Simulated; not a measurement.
# Al6Cs2Ge, r2SCAN: a self-consistent calculation at fixed positions

Program: an electronic-structure code (development build), plane waves with its own PAW datasets. The cell is a known structure type with other elements put in, at an estimated volume. It was generated, and needn't be a real material.

## Input

Lengths are in Å, energies in eV and positions fractional. Keys for the starting density, mixing and convergence are left out.

```yaml
crystal:
  lattice:
    - [0.0, 4.597639, 4.597639]
    - [4.597639, 0.0, 4.597639]
    - [4.597639, 4.597639, 0.0]
  atoms:
    - { symbol: Al, position: [0.75464, 0.24536, 0.24536] }
    - { symbol: Al, position: [0.24536, 0.75464, 0.24536] }
    - { symbol: Al, position: [0.24536, 0.75464, 0.75464] }
    - { symbol: Al, position: [0.75464, 0.24536, 0.75464] }
    - { symbol: Al, position: [0.24536, 0.24536, 0.75464] }
    - { symbol: Al, position: [0.75464, 0.75464, 0.24536] }
    - { symbol: Cs, position: [0.25, 0.25, 0.25] }
    - { symbol: Cs, position: [0.75, 0.75, 0.75] }
    - { symbol: Ge, position: [0.0, 0.0, 0.0] }
kpoints:
  mp_grid: { grid: [4, 4, 4], shift: [0.0, 0.0, 0.0] }
magnetization:
  spin_polarized: false
scf:
  occupations: { method: fermi_dirac }
  lower_state_search: "off"
hamiltonian:
  pseudopotentials: { kind: paw }
  xc: r2scan
basis:
  ecutwfc: 500
```

## Result

- Free energy: -18906.1410 eV per cell, -2100.6823 eV per atom (its zero depends on the PAW datasets)
- Energy extrapolated to zero smearing: -18906.0257 eV per cell
- Valence electrons: 50
- k-points at the start of the run: 8
- Spin: not polarised

Electrons near each atom are the smooth valence density's integral over a sphere (radii in Å: Al 1.40, Cs 1.40, Ge 1.40). The spheres may overlap, only waves up to 11 Å⁻¹ are summed, and the values aren't ionic charges.

| Atom | Electrons |
|---|---|
| Al 1 | 2.04 |
| Al 2 | 2.04 |
| Al 3 | 2.04 |
| Al 4 | 2.04 |
| Al 5 | 2.04 |
| Al 6 | 2.04 |
| Cs 7 | 6.86 |
| Cs 8 | 6.86 |
| Ge 9 | 13.97 |

Long-wave Fourier components of the smooth valence density, as its integral over the cell times exp(-iG·r), in electrons:

| h k l | d, Å | Re | Im |
|---|---|---|---|
| 0 0 1 | 5.309 | 12.5 | 0.00 |
| 0 1 0 | 5.309 | 12.5 | 0.00 |
| 1 0 0 | 5.309 | 12.5 | 0.00 |
| 1 1 1 | 5.309 | 12.5 | 0.00 |
| 0 1 1 | 4.598 | 3.82 | 0.00 |
| 1 0 1 | 4.598 | 3.82 | 0.00 |
| 1 1 0 | 4.598 | 3.82 | 0.00 |
| 0 1 -1 | 3.251 | 15.8 | 0.00 |
| 1 0 -1 | 3.251 | 15.8 | 0.00 |
| 1 1 2 | 3.251 | 15.8 | 0.00 |
| 1 2 1 | 3.251 | 15.8 | 0.00 |
| 1 -1 0 | 3.251 | 15.8 | 0.00 |
| 2 1 1 | 3.251 | 15.8 | 0.00 |
| 0 1 2 | 2.772 | 9.24 | 0.00 |

This state isn't known to be the ground state.
